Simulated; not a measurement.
# C11Ga5In4, r2SCAN: a self-consistent calculation at fixed positions

Program: an electronic-structure code (development build), plane waves with its own PAW datasets. The cell is a crystal's, with a point defect. It was generated, and needn't be a real material.

## Input

Lengths are in Å, energies in eV and positions fractional. Keys for the starting density, mixing and convergence are left out.

```yaml
crystal:
  lattice:
    - [4.891126, 2.827951, -0.000256]
    - [-1.627003, 2.82211, -0.000848]
    - [1.633138, 2.822091, 11.862078]
  atoms:
    - { symbol: C, position: [0.123032, 0.458893, 0.085239] }
    - { symbol: C, position: [0.625001, 0.947849, 0.086765] }
    - { symbol: C, position: [0.04103, 0.710914, 0.585034] }
    - { symbol: C, position: [0.540612, 0.208217, 0.583936] }
    - { symbol: C, position: [0.459158, 0.804606, 0.415077] }
    - { symbol: C, position: [0.959675, 0.293698, 0.413146] }
    - { symbol: C, position: [0.375755, 0.038483, 0.913503] }
    - { symbol: Ga, position: [0.872495, 0.537136, 0.914942] }
    - { symbol: C, position: [0.379612, 0.376161, 0.246917] }
    - { symbol: C, position: [0.879451, 0.877155, 0.247741] }
    - { symbol: C, position: [0.124274, 0.131981, 0.748632] }
    - { symbol: C, position: [0.630845, 0.618211, 0.748631] }
    - { symbol: Ga, position: [0.040062, 0.377458, 0.247781] }
    - { symbol: Ga, position: [0.541157, 0.874856, 0.249422] }
    - { symbol: Ga, position: [0.457551, 0.127364, 0.74976] }
    - { symbol: Ga, position: [0.957271, 0.624097, 0.751095] }
    - { symbol: In, position: [0.995496, 0.003049, 0.000585] }
    - { symbol: In, position: [0.501077, 0.511833, 0.998799] }
    - { symbol: In, position: [0.257184, 0.24901, 0.50023] }
    - { symbol: In, position: [0.748118, 0.74559, 0.498792] }
kpoints:
  mp_grid: { grid: [4, 6, 2], shift: [0.0, 0.5, 0.5] }
magnetization:
  spin_polarized: false
scf:
  occupations: { method: fermi_dirac }
  lower_state_search: "off"
hamiltonian:
  pseudopotentials: { kind: paw }
  xc: r2scan
total_charge: 1
basis:
  ecutwfc: 500
```

## Result

- Free energy: -44130.4515 eV per cell, -2206.5226 eV per atom (its zero depends on the PAW datasets)
- Energy extrapolated to zero smearing: -44130.3467 eV per cell
- Valence electrons: 160
- k-points at the start of the run: 24
- Spin: not polarised

Electrons near each atom are the smooth valence density's integral over a sphere (radii in Å: C 1.06, Ga 1.40, In 1.40). The spheres may overlap, only waves up to 11 Å⁻¹ are summed, and the values aren't ionic charges.

| Atom | Electrons |
|---|---|
| C 1 | 3.77 |
| C 2 | 3.76 |
| C 3 | 3.69 |
| C 4 | 3.74 |
| C 5 | 3.74 |
| C 6 | 3.68 |
| C 7 | 3.74 |
| Ga 8 | 13.66 |
| C 9 | 3.78 |
| C 10 | 3.80 |
| C 11 | 3.83 |
| C 12 | 3.81 |
| Ga 13 | 13.60 |
| Ga 14 | 13.59 |
| Ga 15 | 13.56 |
| Ga 16 | 13.91 |
| In 17 | 12.57 |
| In 18 | 12.39 |
| In 19 | 12.23 |
| In 20 | 12.22 |

Long-wave Fourier components of the smooth valence density, as its integral over the cell times exp(-iG·r), in electrons:

| h k l | d, Å | Re | Im |
|---|---|---|---|
| 0 0 1 | 11.863 | 7.82 | 4.35 |
| 0 0 2 | 5.931 | 0.89 | 6.72 |
| 1 0 0 | 5.496 | 5.02 | 6.37 |
| 1 0 1 | 5.496 | 2.79 | 8.09 |
| 1 0 -1 | 4.597 | 8.11 | 2.52 |
| 1 0 2 | 4.597 | -3.27 | 7.24 |
| 0 0 3 | 3.954 | -1.25 | 7.27 |
| 1 0 -2 | 3.634 | 6.55 | -1.47 |
| 1 0 3 | 3.633 | -4.86 | 4.77 |
| 0 1 0 | 3.228 | -7.12 | 1.93 |
| 0 1 1 | 3.227 | -6.30 | -1.79 |
| 0 1 -1 | 3.013 | -5.56 | 5.51 |
| 0 1 2 | 3.011 | -4.49 | -4.33 |
| 0 0 4 | 2.966 | 61.8 | 6.75 |

This state isn't known to be the ground state.
